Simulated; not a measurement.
# TmSi2Ni2, r2SCAN: a self-consistent calculation at fixed positions

Program: an electronic-structure code (development build), plane waves with its own PAW datasets. The cell is disordered. It was generated, and needn't be a real material.

## Input

Lengths are in Å, energies in eV and positions fractional. Keys for the starting density, mixing and convergence are left out.

```yaml
crystal:
  lattice:
    - [3.617126, 0.485637, 0.699639]
    - [-0.503503, 5.09741, 0.347698]
    - [0.232717, -0.477939, 4.416678]
  atoms:
    - { symbol: Tm, position: [0.078503, 0.411585, 0.566344] }
    - { symbol: Si, position: [0.59497, 0.040864, 0.553045] }
    - { symbol: Si, position: [0.436826, 0.141214, 0.053789] }
    - { symbol: Ni, position: [0.909813, 0.778177, 0.174482] }
    - { symbol: Ni, position: [0.487078, 0.707674, 0.874921] }
kpoints:
  mp_grid: { grid: [5, 4, 4], shift: [0.0, 0.5, 0.0] }
magnetization:
  spin_polarized: false
scf:
  occupations: { method: fermi_dirac }
  lower_state_search: standard
hamiltonian:
  pseudopotentials: { kind: paw }
  xc: r2scan
basis:
  ecutwfc: 500
```

## Result

- Free energy: -25889.5726 eV per cell, -5177.9145 eV per atom (its zero depends on the PAW datasets)
- Energy extrapolated to zero smearing: -25889.3995 eV per cell
- Valence electrons: 67
- k-points at the start of the run: 40
- Spin: not polarised

Electrons near each atom are the smooth valence density's integral over a sphere (radii in Å: Tm 1.40, Si 1.40, Ni 1.38). The spheres may overlap, only waves up to 11 Å⁻¹ are summed, and the values aren't ionic charges.

| Atom | Electrons |
|---|---|
| Tm 1 | 21.11 |
| Si 2 | 3.90 |
| Si 3 | 3.56 |
| Ni 4 | 17.83 |
| Ni 5 | 17.95 |

Long-wave Fourier components of the smooth valence density, as the integral over the cell of the density times exp(-iG·r), in electrons:

| h k l | d, Å | Re | Im |
|---|---|---|---|
| 0 1 0 | 5.120 | -14.0 | 18.5 |
| 0 0 1 | 4.329 | 1.01 | 4.71 |
| 1 0 0 | 3.616 | 10.1 | -1.21 |
| 0 1 -1 | 3.402 | 4.96 | 34.3 |
| 0 1 1 | 3.217 | 16.8 | 13.0 |
| 1 0 1 | 3.148 | -7.39 | -6.01 |
| 1 1 0 | 3.038 | -18.2 | 0.17 |
| 1 -1 0 | 2.875 | 2.78 | 16.0 |
| 1 1 1 | 2.693 | 33.6 | -0.94 |
| 1 -1 1 | 2.670 | -10.0 | -17.1 |
| 0 2 0 | 2.560 | -15.9 | 9.98 |
| 1 0 -1 | 2.510 | -24.4 | 20.9 |
| 1 1 -1 | 2.322 | -4.95 | -3.69 |
| 0 2 -1 | 2.260 | -20.3 | -18.0 |

This state isn't known to be the ground state. Spin polarisation was switched off, and a magnetic state may lie much lower.
